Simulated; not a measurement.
# C4ON2H8, r2SCAN: a self-consistent calculation at fixed positions

Program: an electronic-structure code (development build), plane waves with its own PAW datasets. The system is an isolated atom, molecule or cluster in a periodic box.

## Input

Lengths are in Å, energies in eV and positions fractional. Keys for the starting density, mixing and convergence are left out.

```yaml
crystal:
  lattice:
    - [13.780163, 0.0, 0.0]
    - [0.0, 17.556897, 0.0]
    - [0.0, 0.0, 14.735519]
  atoms:
    - { symbol: C, position: [0.493224874, 0.52470224, 0.581472598] }
    - { symbol: O, position: [0.523428133, 0.477371104, 0.517011182] }
    - { symbol: "N", position: [0.571279906, 0.421623677, 0.560396464] }
    - { symbol: "N", position: [0.440512404, 0.587050342, 0.536165422] }
    - { symbol: C, position: [0.512773362, 0.63536424, 0.489228098] }
    - { symbol: C, position: [0.549911714, 0.613822793, 0.407912915] }
    - { symbol: C, position: [0.528730849, 0.355690115, 0.586112032] }
    - { symbol: H, position: [0.444895101, 0.497640677, 0.626700474] }
    - { symbol: H, position: [0.55498516, 0.545737261, 0.615205199] }
    - { symbol: H, position: [0.399179764, 0.562485319, 0.485950289] }
    - { symbol: H, position: [0.53641941, 0.686689387, 0.518759558] }
    - { symbol: H, position: [0.528441213, 0.558674348, 0.380116277] }
    - { symbol: H, position: [0.600820236, 0.646255271, 0.373299526] }
    - { symbol: H, position: [0.451901016, 0.350543424, 0.570663246] }
    - { symbol: H, position: [0.565375229, 0.313310613, 0.618104414] }
kpoints:
  mp_grid: { grid: [1, 1, 1], shift: [0.0, 0.0, 0.0] }
magnetization:
  spin_polarized: false
scf:
  occupations: { method: fermi_dirac }
  lower_state_search: "off"
hamiltonian:
  pseudopotentials: { kind: paw }
  xc: r2scan
basis:
  ecutwfc: 500
```

## Result

- Free energy: -2468.0300 eV per cell, -164.5353 eV per atom (its zero depends on the PAW datasets)
- Energy extrapolated to zero smearing: -2468.0300 eV per cell
- Valence electrons: 40
- k-points at the start of the run: 1
- Spin: not polarised

Electrons near each atom are the smooth valence density's integral over a sphere (radii in Å: C 1.06, O 0.95, N 1.02, H 0.66). The spheres may overlap, only waves up to 11 Å⁻¹ are summed, and the values aren't ionic charges.

| Atom | Electrons |
|---|---|
| C 1 | 5.22 |
| O 2 | 6.17 |
| N 3 | 5.45 |
| N 4 | 5.46 |
| C 5 | 4.64 |
| C 6 | 4.60 |
| C 7 | 4.63 |
| H 8 | 0.95 |
| H 9 | 0.95 |
| H 10 | 0.95 |
| H 11 | 0.92 |
| H 12 | 0.87 |
| H 13 | 0.94 |
| H 14 | 0.88 |
| H 15 | 0.96 |

Long-wave Fourier components of the smooth valence density, as its integral over the cell times exp(-iG·r), in electrons:

| h k l | d, Å | Re | Im |
|---|---|---|---|
| 0 1 0 | 17.557 | -32.1 | 3.52 |
| 0 0 1 | 14.736 | -35.6 | 6.14 |
| 1 0 0 | 13.780 | -37.2 | 3.79 |
| 0 1 1 | 11.287 | 33.2 | -8.57 |
| 0 1 -1 | 11.287 | 24.0 | 1.84 |
| 1 1 0 | 10.840 | 31.1 | -5.94 |
| 1 -1 0 | 10.840 | 28.7 | 0.57 |
| 1 0 1 | 10.065 | 33.4 | -8.87 |
| 1 0 -1 | 10.065 | 32.9 | 2.69 |
| 0 2 0 | 8.778 | 14.4 | -5.43 |
| 1 1 1 | 8.732 | -32.4 | 11.9 |
| 1 1 -1 | 8.732 | -23.5 | -1.24 |
| 1 -1 1 | 8.732 | -21.4 | 2.25 |
| 1 -1 -1 | 8.732 | -29.4 | -4.10 |

This state isn't known to be the ground state.
